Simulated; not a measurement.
# LuFe2O4, PBEsol: a self-consistent calculation at fixed positions

Program: an electronic-structure code (development build), plane waves with its own PAW datasets. The cell is disordered. It was generated, and needn't be a real material.

## Input

Lengths are in Å, energies in eV and positions fractional. Keys for the starting density, mixing and convergence are left out.

```yaml
crystal:
  lattice:
    - [3.706574, -0.248417, -0.461205]
    - [0.715468, 4.796886, -0.042783]
    - [-0.447778, -0.346381, 5.04983]
  atoms:
    - { symbol: Lu, position: [0.497464, 0.315107, 0.640514] }
    - { symbol: Fe, position: [0.118753, 0.942677, 0.194981] }
    - { symbol: Fe, position: [0.960039, 0.79092, 0.681896] }
    - { symbol: O, position: [0.557413, 0.839745, 0.970512] }
    - { symbol: O, position: [0.986892, 0.54436, 0.30513] }
    - { symbol: O, position: [0.700364, 0.2853, 0.145758] }
    - { symbol: O, position: [0.097758, 0.359743, 0.992566] }
kpoints:
  mp_grid: { grid: [5, 4, 4], shift: [0.0, 0.5, 0.5] }
magnetization:
  spin_polarized: false
scf:
  occupations: { method: gaussian, width: 0.0935 }
  lower_state_search: "off"
hamiltonian:
  pseudopotentials: { kind: paw }
  xc: pbesol
basis:
  ecutwfc: 420
```

## Result

- Free energy: -25740.6809 eV per cell, -3677.2401 eV per atom (its zero depends on the PAW datasets)
- Energy extrapolated to zero smearing: -25740.6528 eV per cell
- Valence electrons: 81
- k-points at the start of the run: 40
- Spin: not polarised

Electrons near each atom are the smooth valence density's integral over a sphere (radii in Å: Lu 1.40, Fe 1.40, O 0.95). The spheres may overlap, only waves up to 11 Å⁻¹ are summed, and the values aren't ionic charges.

| Atom | Electrons |
|---|---|
| Lu 1 | 22.70 |
| Fe 2 | 15.31 |
| Fe 3 | 15.29 |
| O 4 | 5.40 |
| O 5 | 5.43 |
| O 6 | 5.37 |
| O 7 | 5.40 |

Long-wave Fourier components of the smooth valence density, as its integral over the cell times exp(-iG·r), in electrons:

| h k l | d, Å | Re | Im |
|---|---|---|---|
| 0 0 1 | 4.960 | -2.44 | 7.97 |
| 0 1 0 | 4.821 | 1.29 | -4.33 |
| 1 0 0 | 3.656 | 5.09 | -1.81 |
| 0 1 -1 | 3.593 | 4.21 | 12.8 |
| 0 1 1 | 3.335 | 10.8 | -3.82 |
| 1 0 -1 | 3.271 | 13.0 | 13.0 |
| 1 1 0 | 3.009 | 9.51 | 20.5 |
| 1 1 -1 | 2.852 | 20.1 | -14.5 |
| 1 -1 0 | 2.826 | 8.60 | -29.8 |
| 1 0 1 | 2.697 | 0.03 | -15.6 |
| 1 -1 -1 | 2.581 | -13.2 | 5.61 |
| 0 0 2 | 2.480 | -13.7 | -28.2 |
| 0 2 0 | 2.410 | -13.7 | 28.6 |
| 1 1 1 | 2.361 | -24.6 | -21.2 |

This state isn't known to be the ground state.
